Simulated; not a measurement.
# Se6Tl6B2, a composed functional: a self-consistent calculation at fixed positions

Program: an electronic-structure code (development build), plane waves with its own PAW datasets. The cell is a slab in vacuum. It was generated, and needn't be a real material.

## Input

Lengths are in Å, energies in eV and positions fractional. Keys for the starting density, mixing and convergence are left out.

```yaml
crystal:
  lattice:
    - [8.205168, 0.0, 0.0]
    - [-3.189506, -11.111388, 0.0]
    - [0.0, 0.0, 20.49918251]
  atoms:
    - { symbol: Se, position: [0.520268, 0.211344, 0.4469615] }
    - { symbol: Se, position: [0.610194, 0.700063, 0.45984502] }
    - { symbol: Se, position: [0.451035, 0.927977, 0.58534932] }
    - { symbol: Se, position: [0.925767, 0.531437, 0.45242564] }
    - { symbol: Se, position: [0.00418, 0.821347, 0.51912305] }
    - { symbol: Se, position: [0.253609, 0.381397, 0.44635418] }
    - { symbol: Tl, position: [0.556382, 0.436213, 0.54859313] }
    - { symbol: Tl, position: [0.810256, 0.995273, 0.48211535] }
    - { symbol: Tl, position: [0.915067, 0.303419, 0.56644359] }
    - { symbol: Tl, position: [0.356824, 0.929236, 0.41465068] }
    - { symbol: Tl, position: [0.237912, 0.11306, 0.56537846] }
    - { symbol: Tl, position: [0.233361, 0.63988, 0.53899945] }
    - { symbol: B, position: [0.28188, 0.22592, 0.42445183] }
    - { symbol: B, position: [0.856036, 0.690616, 0.47389335] }
kpoints:
  mp_grid: { grid: [3, 2, 1], shift: [0.5, 0.0, 0.0] }
magnetization:
  spin_polarized: false
scf:
  occupations: { method: gaussian, width: 0.0368 }
  lower_state_search: "off"
hamiltonian:
  pseudopotentials: { kind: paw }
  xc: { exchange: r2scan, correlation: pbesol }
efield:
  axis: 3
  dipole_correction: true
basis:
  ecutwfc: 500
```

## Result

- Free energy: -102054.2440 eV per cell, -7289.5889 eV per atom (its zero depends on the PAW datasets)
- Energy extrapolated to zero smearing: -102054.2417 eV per cell
- Valence electrons: 180
- k-points at the start of the run: 4
- Spin: not polarised

Electrons near each atom are the smooth valence density's integral over a sphere (radii in Å: Se 1.40, Tl 1.40, B 1.15). The spheres may overlap, only waves up to 11 Å⁻¹ are summed, and the values aren't ionic charges.

| Atom | Electrons |
|---|---|
| Se 1 | 14.99 |
| Se 2 | 14.99 |
| Se 3 | 14.78 |
| Se 4 | 14.98 |
| Se 5 | 15.20 |
| Se 6 | 15.06 |
| Tl 7 | 11.11 |
| Tl 8 | 11.12 |
| Tl 9 | 11.08 |
| Tl 10 | 11.11 |
| Tl 11 | 11.13 |
| Tl 12 | 11.13 |
| B 13 | 2.54 |
| B 14 | 2.76 |

Long-wave Fourier components of the smooth valence density, as the integral over the cell of the density times exp(-iG·r), in electrons:

| h k l | d, Å | Re | Im |
|---|---|---|---|
| 0 0 1 | 20.499 | -167 | -1.69 |
| 0 1 0 | 11.111 | 1.93 | 3.91 |
| 0 0 2 | 10.250 | 132 | 4.09 |
| 0 1 1 | 9.769 | -0.15 | 1.63 |
| 0 1 -1 | 9.769 | 0.56 | -11.1 |
| 1 0 0 | 7.887 | -13.7 | -13.6 |
| 0 1 2 | 7.534 | -4.43 | -4.33 |
| 0 1 -2 | 7.534 | -6.41 | 18.5 |
| 1 -1 0 | 7.479 | -6.85 | -15.7 |
| 1 0 1 | 7.361 | 12.5 | 13.4 |
| 1 0 -1 | 7.361 | 8.31 | 7.88 |
| 1 -1 1 | 7.026 | 1.51 | 9.54 |
| 1 -1 -1 | 7.026 | 6.08 | 19.5 |
| 0 0 3 | 6.833 | -84.1 | -7.49 |

This state isn't known to be the ground state.
